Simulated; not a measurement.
# V2N2, r2SCAN +U: a self-consistent calculation at fixed positions

Program: an electronic-structure code (development build), plane waves with its own PAW datasets. The cell is a known structure type with other elements put in, at an estimated volume. It was generated, and needn't be a real material.

## Input

Lengths are in Å, energies in eV and positions fractional. Keys for the starting density, mixing and convergence are left out.

```yaml
crystal:
  lattice:
    - [2.30211554, 2.30211554, 0.0]
    - [-2.30211554, 2.30211554, 0.0]
    - [0.0, 0.0, 4.60423107]
  atoms:
    - { symbol: V, position: [0.0, 0.0, 0.0], spin: 2.0 }
    - { symbol: V, position: [0.5, 0.5, 0.5], spin: 2.0 }
    - { symbol: "N", position: [0.5, 0.0, 0.25] }
    - { symbol: "N", position: [0.0, 0.5, 0.75] }
kpoints:
  mp_grid: { grid: [6, 6, 4], shift: [0.5, 0.5, 0.5] }
magnetization:
  spin_polarized: true
scf:
  occupations: { method: fermi_dirac, width: 0.0291 }
hamiltonian:
  pseudopotentials: { kind: paw }
  xc: r2scan
  hubbard:
    projectors: all-electron-ortho-atomic
    sites: [{ species: V, l: d, u_eff: 3.43 }]
basis:
  ecutwfc: 500
```

## Result

- Free energy: -6602.7574 eV per cell, -1650.6893 eV per atom (its zero depends on the PAW datasets)
- Energy extrapolated to zero smearing: -6602.7573 eV per cell
- Valence electrons: 36
- k-points at the start of the run: 12
- Spin: collinear
- Total spin moment of the cell: about 4.0 μB

Electrons near each atom are the smooth valence density's integral over a sphere (radii in Å: V 1.40, N 1.02). The spheres may overlap, only waves up to 11 Å⁻¹ are summed, and the values aren't ionic charges. The spin moments are the program's own, from other spheres that don't overlap.

| Atom | Electrons | Spin moment, μB |
|---|---|---|
| V 1 | 12.66 | 1.68 |
| V 2 | 12.66 | 1.68 |
| N 3 | 5.05 | -0.23 |
| N 4 | 5.05 | -0.23 |

Long-wave Fourier components of the smooth valence density, as the integral over the cell of the density times exp(-iG·r), in electrons:

| h k l | d, Å | Re | Im |
|---|---|---|---|
| 0 1 1 | 2.658 | 15.1 | -6.44 |
| 0 1 -1 | 2.658 | 15.1 | 6.44 |
| 1 0 1 | 2.658 | 15.1 | 6.44 |
| 1 0 -1 | 2.658 | 15.1 | -6.44 |
| 1 1 0 | 2.302 | 8.24 | 0.00 |
| 1 -1 0 | 2.302 | 8.24 | 0.00 |
| 0 0 2 | 2.302 | 8.23 | 0.00 |
| 0 2 0 | 1.628 | 11.3 | 0.00 |
| 2 0 0 | 1.628 | 11.3 | 0.00 |
| 1 1 2 | 1.628 | 11.2 | 0.00 |
| 1 1 -2 | 1.628 | 11.2 | 0.00 |
| 1 -1 2 | 1.628 | 11.2 | 0.00 |
| 1 -1 -2 | 1.628 | 11.2 | 0.00 |
| 1 2 1 | 1.388 | 6.48 | 1.50 |

This state isn't known to be the ground state.
